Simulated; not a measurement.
# Ce2Si2Os2, a composed functional: a self-consistent calculation at fixed positions

Program: an electronic-structure code (development build), plane waves with its own PAW datasets. The cell is strained, with displaced atoms. It was generated, and needn't be a real material.

## Input

Lengths are in Å, energies in eV and positions fractional. Keys for the starting density, mixing and convergence are left out.

```yaml
crystal:
  lattice:
    - [4.141114, -0.013864, 0.004346]
    - [-0.013864, 4.148837, 0.011428]
    - [0.007255, 0.019078, 6.877209]
  atoms:
    - { symbol: Ce, position: [0.234043, 0.272174, 0.676672] }
    - { symbol: Ce, position: [0.761248, 0.768839, 0.335303] }
    - { symbol: Si, position: [0.290581, 0.260124, 0.158329] }
    - { symbol: Si, position: [0.750041, 0.753761, 0.813566] }
    - { symbol: Os, position: [0.753931, 0.283043, 0.976433] }
    - { symbol: Os, position: [0.220894, 0.737988, 0.995985] }
kpoints:
  mp_grid: { grid: [4, 4, 3], shift: [0.0, 0.0, 0.0] }
magnetization:
  spin_polarized: false
scf:
  occupations: { method: fermi_dirac }
  lower_state_search: standard
hamiltonian:
  pseudopotentials: { kind: paw }
  xc: { exchange: r2scan, correlation: pbe }
basis:
  ecutwfc: 500
```

## Result

- Free energy: -37250.1403 eV per cell, -6208.3567 eV per atom (its zero depends on the PAW datasets)
- Energy extrapolated to zero smearing: -37249.9910 eV per cell
- Valence electrons: 64
- k-points at the start of the run: 26
- Spin: not polarised

Electrons near each atom are the smooth valence density's integral over a sphere (radii in Å: Ce 1.40, Si 1.40, Os 1.40). The spheres may overlap, only waves up to 11 Å⁻¹ are summed, and the values aren't ionic charges.

| Atom | Electrons |
|---|---|
| Ce 1 | 9.45 |
| Ce 2 | 9.33 |
| Si 3 | 4.12 |
| Si 4 | 4.22 |
| Os 5 | 15.35 |
| Os 6 | 15.31 |

Long-wave Fourier components of the smooth valence density, as its integral over the cell times exp(-iG·r), in electrons:

| h k l | d, Å | Re | Im |
|---|---|---|---|
| 0 0 1 | 6.877 | 22.2 | 3.10 |
| 0 1 0 | 4.149 | -3.60 | 0.23 |
| 1 0 0 | 4.141 | 3.09 | 0.26 |
| 0 1 1 | 3.561 | 5.52 | -1.91 |
| 1 0 1 | 3.551 | 7.55 | 0.07 |
| 1 0 -1 | 3.544 | -4.48 | -1.18 |
| 0 1 -1 | 3.544 | -11.6 | 1.22 |
| 0 0 2 | 3.439 | 12.1 | 3.70 |
| 1 -1 0 | 2.941 | -7.10 | -1.61 |
| 1 1 0 | 2.921 | 6.76 | 1.60 |
| 1 -1 -1 | 2.706 | -18.3 | -1.66 |
| 1 -1 1 | 2.701 | -19.3 | -4.17 |
| 1 1 1 | 2.694 | 19.3 | 1.07 |
| 1 1 -1 | 2.683 | 17.4 | -1.08 |

This state isn't known to be the ground state.
